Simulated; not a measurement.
# Cu2Bi4O8, a composed functional: a self-consistent calculation at fixed positions

Program: an electronic-structure code (development build), plane waves with its own PAW datasets. The cell is strained, with displaced atoms. It was generated, and needn't be a real material.

## Input

Lengths are in Å, energies in eV and positions fractional. Keys for the starting density, mixing and convergence are left out.

```yaml
crystal:
  lattice:
    - [0.056916, 0.006535, 5.66114]
    - [4.19783, -4.296505, 2.867336]
    - [4.14641, 4.302001, -2.784268]
  atoms:
    - { symbol: Cu, position: [0.226273, 0.986169, 0.007971] }
    - { symbol: Cu, position: [0.704656, 0.986011, 0.021783] }
    - { symbol: Bi, position: [0.362295, 0.793245, 0.509401] }
    - { symbol: Bi, position: [0.167374, 0.472755, 0.806394] }
    - { symbol: Bi, position: [0.657789, 0.124093, 0.457134] }
    - { symbol: Bi, position: [0.793067, 0.539258, 0.124915] }
    - { symbol: O, position: [0.843697, 0.893405, 0.314406] }
    - { symbol: O, position: [0.742348, 0.670098, 0.886002] }
    - { symbol: O, position: [0.498781, 0.084435, 0.729469] }
    - { symbol: O, position: [0.588742, 0.312305, 0.135537] }
    - { symbol: O, position: [0.234635, 0.11687, 0.301391] }
    - { symbol: O, position: [0.387769, 0.717552, 0.069421] }
    - { symbol: O, position: [0.048037, 0.884263, 0.692931] }
    - { symbol: O, position: [0.001998, 0.239292, 0.872603] }
kpoints:
  mp_grid: { grid: [4, 3, 3], shift: [0.0, 0.0, 0.0] }
magnetization:
  spin_polarized: false
scf:
  occupations: { method: fermi_dirac, width: 0.0525 }
  lower_state_search: "off"
hamiltonian:
  pseudopotentials: { kind: paw }
  xc: { exchange: { b88: 0.87, pbe: 0.13 }, correlation: pbe }
basis:
  ecutwfc: 420
```

## Result

- Free energy: -67540.9196 eV per cell, -4824.3514 eV per atom (its zero depends on the PAW datasets)
- Energy extrapolated to zero smearing: -67540.9034 eV per cell
- Valence electrons: 146
- k-points at the start of the run: 19
- Spin: not polarised

Electrons near each atom are the smooth valence density's integral over a sphere (radii in Å: Cu 1.40, Bi 1.40, O 0.95). The spheres may overlap, only waves up to 11 Å⁻¹ are summed, and the values aren't ionic charges.

| Atom | Electrons |
|---|---|
| Cu 1 | 20.20 |
| Cu 2 | 19.22 |
| Bi 3 | 12.56 |
| Bi 4 | 12.57 |
| Bi 5 | 13.37 |
| Bi 6 | 13.42 |
| O 7 | 5.92 |
| O 8 | 5.85 |
| O 9 | 5.60 |
| O 10 | 5.58 |
| O 11 | 5.59 |
| O 12 | 5.88 |
| O 13 | 5.60 |
| O 14 | 5.65 |

Long-wave Fourier components of the smooth valence density, as its integral over the cell times exp(-iG·r), in electrons:

| h k l | d, Å | Re | Im |
|---|---|---|---|
| 0 0 1 | 5.994 | 34.0 | -1.55 |
| 0 1 0 | 5.986 | 35.0 | 7.15 |
| 1 0 0 | 4.734 | -7.28 | 3.63 |
| 1 1 0 | 4.728 | -5.39 | -2.48 |
| 1 1 -1 | 4.724 | -5.87 | -7.89 |
| 1 0 -1 | 4.641 | -9.38 | -3.51 |
| 0 1 -1 | 4.303 | 3.51 | 7.30 |
| 0 1 1 | 4.171 | 2.64 | -4.48 |
| 1 0 1 | 3.186 | 20.0 | 13.1 |
| 1 2 -1 | 3.178 | -11.5 | -15.3 |
| 1 1 1 | 3.157 | -14.9 | -17.5 |
| 1 -1 0 | 3.157 | -13.0 | -1.56 |
| 1 1 -2 | 3.154 | 18.4 | 0.06 |
| 1 2 0 | 3.152 | 19.1 | 14.6 |

This state isn't known to be the ground state.
